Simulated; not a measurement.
# Se8Rb2Co4C2, r2SCAN: a self-consistent calculation at fixed positions

Program: an electronic-structure code (development build), plane waves with its own PAW datasets. The cell is a known structure type with other elements put in, at an estimated volume. It was generated, and needn't be a real material.

## Input

Lengths are in Å, energies in eV and positions fractional. Keys for the starting density, mixing and convergence are left out.

```yaml
crystal:
  lattice:
    - [5.54991342, 0.0, 0.0]
    - [2.77495671, -9.33406493, 0.0]
    - [0.0, 0.0, -7.51291719]
  atoms:
    - { symbol: Se, position: [0.50617, 0.58206, 0.75] }
    - { symbol: Se, position: [0.08823, 0.41794, 0.25] }
    - { symbol: Rb, position: [0.11458, 0.36584, 0.75] }
    - { symbol: Rb, position: [0.48042, 0.63416, 0.25] }
    - { symbol: Co, position: [0.5649, 0.0, 0.0] }
    - { symbol: Co, position: [0.5649, 0.0, 0.5] }
    - { symbol: Co, position: [0.14978, 0.78764, 0.75] }
    - { symbol: Co, position: [0.93742, 0.21236, 0.25] }
    - { symbol: C, position: [0.653, 0.78288, 0.75] }
    - { symbol: C, position: [0.43588, 0.21712, 0.25] }
    - { symbol: Se, position: [0.89768, 0.78426, 0.00446] }
    - { symbol: Se, position: [0.89768, 0.78426, 0.49554] }
    - { symbol: Se, position: [0.68194, 0.21574, 0.99554] }
    - { symbol: Se, position: [0.68194, 0.21574, 0.50446] }
    - { symbol: Se, position: [0.30342, 0.99216, 0.75] }
    - { symbol: Se, position: [0.29558, 0.00784, 0.25] }
kpoints:
  mp_grid: { grid: [4, 2, 3], shift: [0.0, 0.0, 0.5] }
magnetization:
  spin_polarized: false
scf:
  occupations: { method: fermi_dirac }
  lower_state_search: "off"
hamiltonian:
  pseudopotentials: { kind: paw }
  xc: r2scan
basis:
  ecutwfc: 500
```

## Result

- Free energy: -71404.6785 eV per cell, -4462.7924 eV per atom (its zero depends on the PAW datasets)
- Energy extrapolated to zero smearing: -71404.3816 eV per cell
- Valence electrons: 222
- k-points at the start of the run: 12
- Spin: not polarised

Electrons near each atom are the smooth valence density's integral over a sphere (radii in Å: Se 1.40, Rb 1.40, Co 1.39, C 1.06). The spheres may overlap, only waves up to 11 Å⁻¹ are summed, and the values aren't ionic charges.

| Atom | Electrons |
|---|---|
| Se 1 | 14.94 |
| Se 2 | 14.94 |
| Rb 3 | 7.47 |
| Rb 4 | 7.47 |
| Co 5 | 16.61 |
| Co 6 | 16.61 |
| Co 7 | 16.60 |
| Co 8 | 16.60 |
| C 9 | 3.23 |
| C 10 | 3.22 |
| Se 11 | 14.98 |
| Se 12 | 14.98 |
| Se 13 | 14.98 |
| Se 14 | 14.98 |
| Se 15 | 15.06 |
| Se 16 | 15.06 |

Long-wave Fourier components of the smooth valence density, as its integral over the cell times exp(-iG·r), in electrons:

| h k l | d, Å | Re | Im |
|---|---|---|---|
| 0 1 0 | 9.334 | 48.1 | 0.00 |
| 0 1 1 | 5.853 | -40.3 | 0.00 |
| 0 1 -1 | 5.853 | 40.3 | 0.00 |
| 1 0 0 | 5.320 | -11.2 | 10.6 |
| 1 1 0 | 5.320 | -11.2 | 10.6 |
| 0 2 0 | 4.667 | -11.9 | 0.00 |
| 1 0 1 | 4.342 | 9.03 | -19.3 |
| 1 0 -1 | 4.342 | -9.03 | 19.3 |
| 1 1 1 | 4.342 | -9.03 | 19.3 |
| 1 1 -1 | 4.342 | 9.03 | -19.3 |
| 1 2 0 | 4.142 | -40.2 | -5.02 |
| 1 -1 0 | 4.142 | -40.2 | -5.02 |
| 0 2 1 | 3.964 | -6.18 | 0.00 |
| 0 2 -1 | 3.964 | 6.18 | 0.00 |

This state isn't known to be the ground state.
